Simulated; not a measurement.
# Br3ClBe2, LDA: a self-consistent calculation at fixed positions

Program: an electronic-structure code (development build), plane waves with its own PAW datasets. The cell is a crystal's, with a point defect. It was generated, and needn't be a real material.

## Input

Lengths are in Å, energies in eV and positions fractional. Keys for the starting density, mixing and convergence are left out.

```yaml
crystal:
  lattice:
    - [0.014345, -0.00462, 5.475507]
    - [5.481014, -0.000467, 0.014321]
    - [2.732896, 5.174627, -2.734924]
  atoms:
    - { symbol: Br, position: [0.109396, 0.092189, 0.277844] }
    - { symbol: Br, position: [0.896664, 0.923044, 0.755888] }
    - { symbol: Cl, position: [0.398925, 0.332736, 0.769902] }
    - { symbol: Br, position: [0.678117, 0.653985, 0.280852] }
    - { symbol: Be, position: [0.243351, 0.9896, 0.985432] }
    - { symbol: Be, position: [0.735315, 0.04584, 0.969505] }
kpoints:
  mp_grid: { grid: [4, 4, 4], shift: [0.0, 0.5, 0.5] }
magnetization:
  spin_polarized: false
scf:
  occupations: { method: fermi_dirac }
  lower_state_search: "off"
hamiltonian:
  pseudopotentials: { kind: paw }
  xc: lda
basis:
  ecutwfc: 420
```

## Result

- Free energy: -9307.5841 eV per cell, -1551.2640 eV per atom (its zero depends on the PAW datasets)
- Energy extrapolated to zero smearing: -9307.5841 eV per cell
- Valence electrons: 32
- k-points at the start of the run: 32
- Spin: not polarised

Electrons near each atom are the smooth valence density's integral over a sphere (radii in Å: Br 1.40, Cl 1.28, Be 1.31). The spheres may overlap, only waves up to 11 Å⁻¹ are summed, and the values aren't ionic charges.

| Atom | Electrons |
|---|---|
| Br 1 | 6.06 |
| Br 2 | 6.18 |
| Cl 3 | 6.24 |
| Br 4 | 6.05 |
| Be 5 | 1.91 |
| Be 6 | 2.17 |

Long-wave Fourier components of the smooth valence density, as its integral over the cell times exp(-iG·r), in electrons:

| h k l | d, Å | Re | Im |
|---|---|---|---|
| 0 0 1 | 5.173 | 1.36 | 0.60 |
| 0 1 0 | 4.843 | 5.17 | -1.21 |
| 0 1 1 | 4.843 | 5.45 | -0.34 |
| 1 0 -1 | 4.843 | -2.02 | 1.44 |
| 1 0 0 | 4.836 | 1.26 | 1.16 |
| 1 1 0 | 3.884 | 0.71 | 0.82 |
| 1 -1 -1 | 3.864 | -1.21 | -0.18 |
| 1 1 -1 | 3.108 | 12.1 | 0.11 |
| 1 1 1 | 3.104 | -11.5 | 3.08 |
| 1 -1 -2 | 3.097 | -12.5 | -1.51 |
| 1 -1 0 | 3.094 | 12.1 | -1.77 |
| 1 0 -2 | 2.920 | -0.42 | -0.09 |
| 0 1 -1 | 2.919 | -1.89 | -0.80 |
| 0 1 2 | 2.918 | -0.52 | 1.12 |

This state isn't known to be the ground state.
